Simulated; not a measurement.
# Hf2C2O8, r2SCAN: a self-consistent calculation at fixed positions

Program: an electronic-structure code (development build), plane waves with its own PAW datasets. The cell is a known structure type with other elements put in, at an estimated volume, with no exact symmetry. It was generated, and needn't be a real material.

## Input

Lengths are in Å, energies in eV and positions fractional. Keys for the starting density, mixing and convergence are left out.

```yaml
crystal:
  lattice:
    - [-3.17304018, 3.09194032, 2.72496273]
    - [3.28130194, -3.14967055, 2.90791419]
    - [3.19616657, 3.17279694, -2.78859069]
  atoms:
    - { symbol: Hf, position: [0.856362, 0.112199, 0.745355] }
    - { symbol: Hf, position: [0.11695, 0.869412, 0.248059] }
    - { symbol: C, position: [0.371387, 0.628392, 0.749103] }
    - { symbol: C, position: [0.621325, 0.372279, 0.249125] }
    - { symbol: O, position: [0.262235, 0.209469, 0.068606] }
    - { symbol: O, position: [0.178753, 0.623782, 0.930409] }
    - { symbol: O, position: [0.631046, 0.206602, 0.430376] }
    - { symbol: O, position: [0.185418, 0.249189, 0.564744] }
    - { symbol: O, position: [0.736543, 0.813239, 0.939701] }
    - { symbol: O, position: [0.787588, 0.734172, 0.432166] }
    - { symbol: O, position: [0.374881, 0.803054, 0.561663] }
    - { symbol: O, position: [0.799095, 0.348419, 0.056084] }
kpoints:
  mp_grid: { grid: [4, 4, 4], shift: [0.0, 0.0, 0.5] }
magnetization:
  spin_polarized: false
scf:
  occupations: { method: fermi_dirac, width: 0.032 }
  lower_state_search: "off"
hamiltonian:
  pseudopotentials: { kind: paw }
  xc: r2scan
basis:
  ecutwfc: 500
```

## Result

- Free energy: -36522.2569 eV per cell, -3043.5214 eV per atom (its zero depends on the PAW datasets)
- Energy extrapolated to zero smearing: -36522.2569 eV per cell
- Valence electrons: 108
- k-points at the start of the run: 32
- Spin: not polarised

Electrons near each atom are the smooth valence density's integral over a sphere (radii in Å: Hf 1.40, C 1.06, O 0.95). The spheres may overlap, only waves up to 11 Å⁻¹ are summed, and the values aren't ionic charges.

| Atom | Electrons |
|---|---|
| Hf 1 | 24.72 |
| Hf 2 | 24.48 |
| C 3 | 4.00 |
| C 4 | 4.21 |
| O 5 | 5.87 |
| O 6 | 5.81 |
| O 7 | 5.90 |
| O 8 | 5.76 |
| O 9 | 5.89 |
| O 10 | 5.81 |
| O 11 | 5.90 |
| O 12 | 5.83 |

Long-wave Fourier components of the smooth valence density, as its integral over the cell times exp(-iG·r), in electrons:

| h k l | d, Å | Re | Im |
|---|---|---|---|
| 0 0 1 | 4.519 | -0.23 | -0.18 |
| 1 -1 0 | 4.484 | -0.45 | 1.12 |
| 0 1 0 | 4.330 | 25.4 | 0.72 |
| 0 1 -1 | 4.230 | -23.7 | -1.78 |
| 1 0 -1 | 4.171 | 25.6 | 1.18 |
| 1 0 0 | 4.144 | 23.2 | 2.92 |
| 1 -1 -1 | 3.237 | 45.2 | 1.37 |
| 1 -1 1 | 3.132 | -45.5 | -1.87 |
| 1 1 -1 | 2.814 | 1.03 | 2.57 |
| 1 -2 0 | 2.600 | -9.39 | 0.94 |
| 0 1 1 | 2.593 | 9.72 | 1.06 |
| 1 -2 1 | 2.550 | -12.3 | 0.58 |
| 1 0 -2 | 2.542 | -9.53 | -0.11 |
| 0 1 -2 | 2.529 | -10.3 | -0.02 |

This state isn't known to be the ground state.
